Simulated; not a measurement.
# EuBS4Li2, r2SCAN: a self-consistent calculation at fixed positions

Program: an electronic-structure code (development build), plane waves with its own PAW datasets. The cell is a known structure type with other elements put in, at an estimated volume. It was generated, and needn't be a real material.

## Input

Lengths are in Å, energies in eV and positions fractional. Keys for the starting density, mixing and convergence are left out.

```yaml
crystal:
  lattice:
    - [-3.231798, 3.231798, 3.800314]
    - [3.231798, -3.231798, 3.800314]
    - [3.231798, 3.231798, -3.800314]
  atoms:
    - { symbol: Eu, position: [0.0, 0.0, 0.0] }
    - { symbol: B, position: [0.5, 0.5, 0.0] }
    - { symbol: S, position: [0.46722, 0.46722, 0.60724] }
    - { symbol: S, position: [0.53278, 0.14002, 0.0] }
    - { symbol: S, position: [0.85998, 0.85998, 0.39276] }
    - { symbol: S, position: [0.14002, 0.53278, 0.0] }
    - { symbol: Li, position: [0.75, 0.25, 0.5] }
    - { symbol: Li, position: [0.25, 0.75, 0.5] }
kpoints:
  mp_grid: { grid: [4, 4, 4], shift: [0.0, 0.0, 0.0] }
magnetization:
  spin_polarized: false
scf:
  occupations: { method: fermi_dirac }
  lower_state_search: standard
hamiltonian:
  pseudopotentials: { kind: paw }
  xc: r2scan
total_charge: 1
basis:
  ecutwfc: 500
```

## Result

- Free energy: -12977.2161 eV per cell, -1622.1520 eV per atom (its zero depends on the PAW datasets)
- Energy extrapolated to zero smearing: -12977.1264 eV per cell
- Valence electrons: 49
- k-points at the start of the run: 36 (the crystal's symmetry wasn't imposed)
- Spin: not polarised

Electrons near each atom are the smooth valence density's integral over a sphere (radii in Å: Eu 1.40, B 1.15, S 1.32, Li 1.40). The spheres may overlap, only waves up to 11 Å⁻¹ are summed, and the values aren't ionic charges.

| Atom | Electrons |
|---|---|
| Eu 1 | 14.38 |
| B 2 | 2.29 |
| S 3 | 5.20 |
| S 4 | 5.20 |
| S 5 | 5.20 |
| S 6 | 5.20 |
| Li 7 | 2.84 |
| Li 8 | 2.84 |

Long-wave Fourier components of the smooth valence density, as its integral over the cell times exp(-iG·r), in electrons:

| h k l | d, Å | Re | Im |
|---|---|---|---|
| 1 0 -1 | 4.924 | 7.90 | 0.00 |
| 0 1 0 | 4.924 | 7.90 | 0.00 |
| 0 1 -1 | 4.924 | 7.90 | 0.00 |
| 1 0 0 | 4.924 | 7.90 | 0.00 |
| 1 -1 0 | 4.571 | 11.8 | 0.00 |
| 0 0 1 | 4.571 | 11.8 | 0.00 |
| 1 1 -1 | 3.800 | 1.96 | 0.00 |
| 1 -1 -1 | 3.232 | 5.96 | 0.00 |
| 1 -1 1 | 3.232 | 5.96 | 0.00 |
| 0 2 -1 | 2.922 | 13.6 | -7.85 |
| 1 1 0 | 2.922 | 13.6 | 7.85 |
| 1 1 -2 | 2.922 | 13.6 | 7.85 |
| 2 0 -1 | 2.922 | 13.6 | -7.85 |
| 0 1 1 | 2.702 | 8.82 | -4.32 |

This state isn't known to be the ground state.
